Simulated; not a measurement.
# V2N, HSE06: a self-consistent calculation at fixed positions

Program: an electronic-structure code (development build), plane waves with its own PAW datasets. The cell is a crystal's, with a point defect. It was generated, and needn't be a real material.

## Input

Lengths are in Å, energies in eV and positions fractional. Keys for the starting density, mixing and convergence are left out.

```yaml
crystal:
  lattice:
    - [-2.17894, 4.231292, 1.947619]
    - [2.15913, -0.064632, 2.057072]
    - [2.110838, 2.089765, -0.016341]
  atoms:
    - { symbol: V, position: [0.232734, 0.736375, 0.461741] }
    - { symbol: V, position: [0.756792, 0.325417, 0.547035] }
    - { symbol: "N", position: [0.524281, 0.526817, 0.004303] }
kpoints:
  mp_grid: { grid: [2, 4, 5], shift: [0, 0, 0] }
magnetization:
  spin_polarized: false
scf:
  occupations: { method: fermi_dirac }
hamiltonian:
  pseudopotentials: { kind: paw }
  xc: hse06
basis:
  ecutwfc: 420
```

## Result

The hybrid ran on the mesh above. Its free energy and density were then corrected to a 4×7×7 mesh, by adding the change that a PBE run showed between the two meshes.

- Free energy: -6207.3054 eV per cell, -2069.1018 eV per atom (its zero depends on the PAW datasets)
- Valence electrons: 31
- k-points at the start of the run: 22
- Spin: not polarised

Electrons near each atom are the smooth valence density's integral over a sphere (radii in Å: V 1.40, N 1.02). The spheres may overlap, only waves up to 11 Å⁻¹ are summed, and the values aren't ionic charges.

| Atom | Electrons |
|---|---|
| V 1 | 12.17 |
| V 2 | 12.53 |
| N 3 | 4.97 |

Long-wave Fourier components of the smooth valence density, as its integral over the cell times exp(-iG·r), in electrons:

| h k l | d, Å | Re | Im |
|---|---|---|---|
| 1 0 0 | 4.799 | -2.51 | 0.70 |
| 0 1 1 | 2.551 | 4.59 | -1.09 |
| 1 0 1 | 2.548 | -7.77 | 0.47 |
| 0 1 0 | 2.516 | -6.71 | 1.23 |
| 1 -1 0 | 2.486 | -10.7 | -3.10 |
| 0 0 1 | 2.413 | -10.6 | 0.29 |
| 2 0 0 | 2.400 | -10.7 | -1.74 |
| 1 1 1 | 2.387 | -8.20 | 1.14 |
| 1 -1 -1 | 2.139 | 12.7 | 2.81 |
| 2 0 1 | 2.117 | 13.1 | -0.33 |
| 1 1 0 | 2.037 | 12.6 | -2.39 |
| 2 -1 0 | 1.991 | -0.58 | 0.69 |
| 1 0 -1 | 1.902 | 0.26 | 0.36 |
| 2 1 1 | 1.876 | -8.02 | 1.91 |

This state isn't known to be the ground state.
